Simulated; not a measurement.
# K2Cl2, PBE: a self-consistent calculation at fixed positions

Program: an electronic-structure code (development build), plane waves with its own PAW datasets. The cell is strained, with displaced atoms. It was generated, and needn't be a real material.

## Input

Lengths are in Å, energies in eV and positions fractional. Keys for the starting density, mixing and convergence are left out.

```yaml
crystal:
  lattice:
    - [-3.299729, 0.010968, 3.311025]
    - [3.297702, 0.00321, 3.308998]
    - [-0.007758, 6.60834, 0.014178]
  atoms:
    - { symbol: K, position: [0.993216, 0.028472, 0.995779], spin: 0.25 }
    - { symbol: K, position: [0.475253, 0.44169, 0.50714], spin: 0.25 }
    - { symbol: Cl, position: [0.051995, 0.044355, 0.496593], spin: 0.25 }
    - { symbol: Cl, position: [0.456982, 0.544185, 0.989843], spin: 0.25 }
kpoints:
  mp_grid: { grid: [4, 4, 3], shift: [0.0, 0.5, 0.0] }
magnetization:
  spin_polarized: true
scf:
  occupations: { method: fermi_dirac, width: 0.0245 }
hamiltonian:
  pseudopotentials: { kind: paw }
  xc: pbe
basis:
  ecutwfc: 420
total_charge: -1.0
```

## Result

- Free energy: -5236.6200 eV per cell, -1309.1550 eV per atom (its zero depends on the PAW datasets)
- Energy extrapolated to zero smearing: -5236.6178 eV per cell
- Valence electrons: 33
- k-points at the start of the run: 24
- Spin: collinear, with every site's spin moment under 0.01 μB

Electrons near each atom are the smooth valence density's integral over a sphere (radii in Å: K 1.40, Cl 1.28). The spheres may overlap, only waves up to 11 Å⁻¹ are summed, and the values aren't ionic charges.

| Atom | Electrons |
|---|---|
| K 1 | 7.85 |
| K 2 | 7.89 |
| Cl 3 | 6.26 |
| Cl 4 | 6.23 |

Long-wave Fourier components of the smooth valence density, as its integral over the cell times exp(-iG·r), in electrons:

| h k l | d, Å | Re | Im |
|---|---|---|---|
| 0 0 1 | 6.608 | -0.02 | 0.80 |
| 1 0 0 | 4.674 | -0.03 | -3.93 |
| 0 1 0 | 4.672 | 0.33 | -3.60 |
| 1 0 1 | 3.825 | 3.11 | 0.95 |
| 0 1 1 | 3.817 | 2.56 | 3.18 |
| 0 1 -1 | 3.812 | 2.53 | 4.14 |
| 1 0 -1 | 3.808 | 2.94 | 1.93 |
| 1 1 0 | 3.310 | 17.5 | -0.37 |
| 0 0 2 | 3.304 | 18.9 | 0.49 |
| 1 -1 0 | 3.299 | 18.1 | 1.96 |
| 1 1 1 | 2.965 | 1.10 | -0.68 |
| 1 1 -1 | 2.954 | 1.36 | -1.67 |
| 1 -1 1 | 2.954 | -0.64 | 4.57 |
| 1 -1 -1 | 2.949 | -0.43 | 3.62 |

This state isn't known to be the ground state.
